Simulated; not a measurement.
# Cs2NaVCl6, r2SCAN: a self-consistent calculation at fixed positions

Program: an electronic-structure code (development build), plane waves with its own PAW datasets. The cell is strained, with displaced atoms. It was generated, and needn't be a real material.

## Input

Lengths are in Å, energies in eV and positions fractional. Keys for the starting density, mixing and convergence are left out.

```yaml
crystal:
  lattice:
    - [-0.116725, 5.147413, 4.869851]
    - [4.988011, -0.176638, 4.929763]
    - [4.973092, 5.192406, -0.161719]
  atoms:
    - { symbol: Cs, position: [0.213937, 0.259575, 0.293399] }
    - { symbol: Cs, position: [0.821156, 0.734966, 0.747277] }
    - { symbol: Na, position: [0.505881, 0.526511, 0.487838] }
    - { symbol: V, position: [0.026307, 0.014598, 0.990516] }
    - { symbol: Cl, position: [0.250198, 0.765027, 0.760482] }
    - { symbol: Cl, position: [0.777687, 0.196877, 0.800758] }
    - { symbol: Cl, position: [0.750627, 0.256425, 0.238283] }
    - { symbol: Cl, position: [0.268387, 0.732773, 0.269782] }
    - { symbol: Cl, position: [0.769411, 0.704826, 0.284307] }
    - { symbol: Cl, position: [0.253211, 0.275104, 0.722838] }
kpoints:
  mp_grid: { grid: [3, 3, 3], shift: [0.0, 0.0, 0.0] }
magnetization:
  spin_polarized: false
scf:
  occupations: { method: fermi_dirac }
  lower_state_search: "off"
hamiltonian:
  pseudopotentials: { kind: paw }
  xc: r2scan
basis:
  ecutwfc: 500
```

## Result

- Free energy: -22295.8331 eV per cell, -2229.5833 eV per atom (its zero depends on the PAW datasets)
- Energy extrapolated to zero smearing: -22295.6504 eV per cell
- Valence electrons: 82
- k-points at the start of the run: 14
- Spin: not polarised

Electrons near each atom are the smooth valence density's integral over a sphere (radii in Å: Cs 1.40, Na 1.40, V 1.40, Cl 1.28). The spheres may overlap, only waves up to 11 Å⁻¹ are summed, and the values aren't ionic charges.

| Atom | Electrons |
|---|---|
| Cs 1 | 6.70 |
| Cs 2 | 6.71 |
| Na 3 | 8.71 |
| V 4 | 11.75 |
| Cl 5 | 6.26 |
| Cl 6 | 6.26 |
| Cl 7 | 6.24 |
| Cl 8 | 6.25 |
| Cl 9 | 6.28 |
| Cl 10 | 6.26 |

Long-wave Fourier components of the smooth valence density, as the integral over the cell of the density times exp(-iG·r), in electrons:

| h k l | d, Å | Re | Im |
|---|---|---|---|
| 0 1 0 | 5.966 | 1.16 | 0.54 |
| 0 0 1 | 5.950 | 0.88 | -0.06 |
| 1 0 0 | 5.880 | 8.16 | -2.05 |
| 1 1 1 | 5.702 | 3.01 | -0.92 |
| 1 0 1 | 5.253 | 18.8 | 5.04 |
| 0 1 1 | 5.037 | 18.2 | 1.37 |
| 1 1 0 | 4.976 | 17.6 | -3.11 |
| 0 1 -1 | 3.694 | 17.1 | -7.15 |
| 1 -1 0 | 3.684 | 15.3 | 0.77 |
| 1 1 2 | 3.589 | 15.5 | -1.10 |
| 1 0 -1 | 3.578 | 14.4 | -1.63 |
| 2 1 1 | 3.536 | 13.9 | -3.90 |
| 1 2 1 | 3.503 | 14.7 | -4.73 |
| 1 -1 1 | 3.196 | -1.65 | -0.33 |

This state isn't known to be the ground state.
